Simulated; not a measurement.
# La2O3Co, r2SCAN +U with spin-orbit coupling: a self-consistent calculation at fixed positions

Program: an electronic-structure code (development build), plane waves with its own PAW datasets. The cell is a known structure type with other elements put in, at an estimated volume. It was generated, and needn't be a real material.

## Input

Lengths are in Å, energies in eV and positions fractional. Keys for the starting density, mixing and convergence are left out.

```yaml
crystal:
  lattice:
    - [2.449415, 2.509532, 0.0]
    - [2.449415, -2.509532, 0.0]
    - [1.550147, 0.0, -10.960489]
  atoms:
    - { symbol: La, position: [0.433, 0.433, 0.728] }
    - { symbol: La, position: [0.567, 0.567, 0.272] }
    - { symbol: O, position: [0.0, 0.0, 0.657] }
    - { symbol: O, position: [0.0, 0.0, 0.343] }
    - { symbol: Co, position: [0.0, 0.0, 0.5], spin: 3, spin_axis: [-0.3918, 0.42671, -0.81511] }
    - { symbol: O, position: [0.5, 0.5, 0.5] }
kpoints:
  mp_grid: { grid: [5, 5, 2], shift: [0.5, 0.5, 0.5] }
magnetization:
  noncollinear: true
  spin_orbit: true
scf:
  occupations: { method: fermi_dirac }
hamiltonian:
  pseudopotentials: { kind: paw_fr }
  xc: r2scan
  hubbard:
    projectors: all-electron-ortho-atomic
    sites: [{ species: Co, l: d, u_eff: 6.98 }]
total_charge: 1
basis:
  ecutwfc: 500
```

## Result

- Free energy: -19348.0930 eV per cell, -3224.6822 eV per atom (its zero depends on the PAW datasets)
- Energy extrapolated to zero smearing: -19348.0566 eV per cell
- Valence electrons: 56
- k-points at the start of the run: 25
- Spin: spinor wavefunctions
- Total spin moment of the cell: about (-1.1, 1.2, -2.3) μB

Electrons near each atom are the smooth valence density's integral over a sphere (radii in Å: La 1.40, O 0.95, Co 1.39). The spheres may overlap, only waves up to 11 Å⁻¹ are summed, and the values aren't ionic charges. The spin moments are the program's own, under a smooth weight round each atom that overlaps its neighbours', so an atom can show some of a neighbour's spin and they needn't add up to the total.

| Atom | Electrons | Spin moment (x, y, z), μB |
|---|---|---|
| La 1 | 8.12 | 0.01, -0.01, 0.01 |
| La 2 | 8.12 | 0.01, -0.01, 0.01 |
| O 3 | 5.77 | -0.10, 0.11, -0.20 |
| O 4 | 5.77 | -0.10, 0.11, -0.20 |
| Co 5 | 17.12 | -1.03, 1.12, -2.14 |
| O 6 | 5.57 | -0.07, 0.08, -0.15 |

Eigenvalues of the Hubbard occupation matrices (spin and orbital together):

- Co 5 3d: 0.04 0.04 0.15 0.96 0.99 0.99 0.99 0.99 1.00 1.00

Long-wave Fourier components of the smooth valence density, as its integral over the cell times exp(-iG·r), in electrons:

| h k l | d, Å | Re | Im |
|---|---|---|---|
| 0 0 1 | 10.960 | -31.8 | 0.00 |
| 0 0 2 | 5.480 | 1.83 | 0.00 |
| 0 0 3 | 3.654 | -4.01 | 0.00 |
| 0 1 0 | 3.488 | 9.14 | 0.00 |
| 1 0 0 | 3.488 | 9.11 | 0.00 |
| 0 1 1 | 3.425 | -8.46 | 0.00 |
| 1 0 1 | 3.425 | -8.44 | 0.00 |
| 0 1 -1 | 3.231 | -15.8 | 0.00 |
| 1 0 -1 | 3.231 | -15.8 | 0.00 |
| 0 1 2 | 3.087 | 10.7 | 0.00 |
| 1 0 2 | 3.087 | 10.6 | 0.00 |
| 0 1 -2 | 2.817 | 11.4 | 0.00 |
| 1 0 -2 | 2.817 | 11.3 | 0.00 |
| 0 0 4 | 2.740 | 16.5 | 0.00 |

This state isn't known to be the ground state.
